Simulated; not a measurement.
# FeOHo3, r2SCAN with spin-orbit coupling: a self-consistent calculation at fixed positions

Program: an electronic-structure code (development build), plane waves with its own PAW datasets. The cell is a known structure type with other elements put in, at an estimated volume. It was generated, and needn't be a real material.

## Input

Lengths are in Å, energies in eV and positions fractional. Keys for the starting density, mixing and convergence are left out.

```yaml
crystal:
  lattice:
    - [4.732752, 0.0, 0.0]
    - [0.0, 4.732752, 0.0]
    - [0.0, 0.0, 4.732752]
  atoms:
    - { symbol: Fe, position: [0.0, 0.0, 0.0], spin: 4, spin_axis: [0.0, 0.0, 1.0] }
    - { symbol: O, position: [0.5, 0.5, 0.5] }
    - { symbol: Ho, position: [0.0, 0.5, 0.5], spin: -4, spin_axis: [0.0, 0.0, 1.0] }
    - { symbol: Ho, position: [0.5, 0.0, 0.5], spin: 4, spin_axis: [0.0, 0.0, 1.0] }
    - { symbol: Ho, position: [0.5, 0.5, 0.0], spin: -4, spin_axis: [0.0, 0.0, 1.0] }
kpoints:
  mp_grid: { grid: [4, 4, 4], shift: [0.5, 0.5, 0.5] }
magnetization:
  noncollinear: true
  spin_orbit: true
scf:
  occupations: { method: fermi_dirac }
hamiltonian:
  pseudopotentials: { kind: paw_fr }
  xc: r2scan
basis:
  ecutwfc: 500
```

## Result

- Free energy: -38988.5711 eV per cell, -7797.7142 eV per atom (its zero depends on the PAW datasets)
- Energy extrapolated to zero smearing: -38988.4472 eV per cell
- Valence electrons: 85
- k-points at the start of the run: 8
- Spin: spinor wavefunctions
- Total spin moment of the cell: about (0.0, 0.0, -2.3) μB

Electrons near each atom are the smooth valence density's integral over a sphere (radii in Å: Fe 1.40, O 0.95, Ho 1.40). The spheres may overlap, only waves up to 11 Å⁻¹ are summed, and the values aren't ionic charges. The spin moments are the program's own, under a smooth weight round each atom that overlaps its neighbours', so an atom can show some of a neighbour's spin and they needn't add up to the total.

| Atom | Electrons | Spin moment (x, y, z), μB |
|---|---|---|
| Fe 1 | 15.08 | 0.00, 0.00, 2.89 |
| O 2 | 5.77 | 0.00, 0.00, -0.09 |
| Ho 3 | 18.91 | 0.00, 0.00, -3.80 |
| Ho 4 | 18.90 | 0.00, 0.00, 3.50 |
| Ho 5 | 18.90 | 0.00, 0.00, -3.84 |

Long-wave Fourier components of the smooth valence density, as its integral over the cell times exp(-iG·r), in electrons:

| h k l | d, Å | Re | Im |
|---|---|---|---|
| 0 0 1 | 4.733 | -8.45 | 0.00 |
| 0 1 0 | 4.733 | -8.42 | 0.00 |
| 1 0 0 | 4.733 | -8.44 | 0.00 |
| 0 1 1 | 3.347 | 2.35 | 0.00 |
| 0 1 -1 | 3.347 | 2.35 | 0.00 |
| 1 0 1 | 3.347 | 2.32 | 0.00 |
| 1 0 -1 | 3.347 | 2.32 | 0.00 |
| 1 1 0 | 3.347 | 2.33 | 0.00 |
| 1 -1 0 | 3.347 | 2.33 | 0.00 |
| 1 1 1 | 2.732 | 44.1 | 0.00 |
| 1 1 -1 | 2.732 | 44.1 | 0.00 |
| 1 -1 1 | 2.732 | 44.1 | 0.00 |
| 1 -1 -1 | 2.732 | 44.1 | 0.00 |
| 0 0 2 | 2.366 | 46.8 | 0.00 |

A later search on this cell and these settings reached a lower state, so the state above isn't the ground state. An open f shell has many self-consistent states, and a run often ends in a higher one.
